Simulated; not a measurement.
# Pt6Ho2, PBE: a self-consistent calculation at fixed positions

Program: an electronic-structure code (development build), plane waves with its own PAW datasets. The cell is a known structure type with other elements put in, at an estimated volume. It was generated, and needn't be a real material.

## Input

Lengths are in Å, energies in eV and positions fractional. Keys for the starting density, mixing and convergence are left out.

```yaml
crystal:
  lattice:
    - [4.11777466, 0.0, 0.0]
    - [0.0, 4.11777466, 0.0]
    - [0.0, 0.0, 8.23554932]
  atoms:
    - { symbol: Pt, position: [0.0, 0.5, 0.25] }
    - { symbol: Pt, position: [0.0, 0.5, 0.75] }
    - { symbol: Pt, position: [0.5, 0.0, 0.25] }
    - { symbol: Pt, position: [0.5, 0.0, 0.75] }
    - { symbol: Pt, position: [0.5, 0.5, 0.0] }
    - { symbol: Pt, position: [0.5, 0.5, 0.5] }
    - { symbol: Ho, position: [0.0, 0.0, 0.0], spin: 4.0 }
    - { symbol: Ho, position: [0.0, 0.0, 0.5], spin: 4.0 }
kpoints:
  mp_grid: { grid: [5, 5, 3], shift: [0.0, 0.0, 0.5] }
magnetization:
  spin_polarized: true
scf:
  occupations: { method: fermi_dirac, width: 0.0598 }
hamiltonian:
  pseudopotentials: { kind: paw }
  xc: pbe
basis:
  ecutwfc: 420
```

## Result

- Free energy: -97783.9372 eV per cell, -12222.9922 eV per atom (its zero depends on the PAW datasets)
- Energy extrapolated to zero smearing: -97783.9061 eV per cell
- Valence electrons: 150
- k-points at the start of the run: 38 (the crystal's symmetry wasn't imposed)
- Spin: collinear
- Total spin moment of the cell: about 8.0 μB

Electrons near each atom are the smooth valence density's integral over a sphere (radii in Å: Pt 1.40, Ho 1.40). The spheres may overlap, only waves up to 11 Å⁻¹ are summed, and the values aren't ionic charges. The spin moments are the program's own, from other spheres that don't overlap.

| Atom | Electrons | Spin moment, μB |
|---|---|---|
| Pt 1 | 16.97 | 0.04 |
| Pt 2 | 16.97 | 0.04 |
| Pt 3 | 16.97 | 0.04 |
| Pt 4 | 16.97 | 0.04 |
| Pt 5 | 16.97 | 0.04 |
| Pt 6 | 16.97 | 0.04 |
| Ho 7 | 19.05 | 3.86 |
| Ho 8 | 19.05 | 3.86 |

Long-wave Fourier components of the smooth valence density, as its integral over the cell times exp(-iG·r), in electrons:

| h k l | d, Å | Re | Im |
|---|---|---|---|
| 0 0 2 | 4.118 | 5.01 | 0.00 |
| 0 1 0 | 4.118 | 5.03 | 0.00 |
| 1 0 0 | 4.118 | 5.03 | 0.00 |
| 0 1 2 | 2.912 | 5.22 | 0.00 |
| 0 1 -2 | 2.912 | 5.22 | 0.00 |
| 1 0 2 | 2.912 | 5.22 | 0.00 |
| 1 0 -2 | 2.912 | 5.22 | 0.00 |
| 1 1 0 | 2.912 | 5.22 | 0.00 |
| 1 -1 0 | 2.912 | 5.22 | 0.00 |
| 1 1 2 | 2.377 | 72.1 | 0.00 |
| 1 1 -2 | 2.377 | 72.1 | 0.00 |
| 1 -1 2 | 2.377 | 72.1 | 0.00 |
| 1 -1 -2 | 2.377 | 72.1 | 0.00 |
| 0 0 4 | 2.059 | 59.3 | 0.00 |

This state isn't known to be the ground state. An open f shell has many self-consistent states, and a run often ends in a higher one.
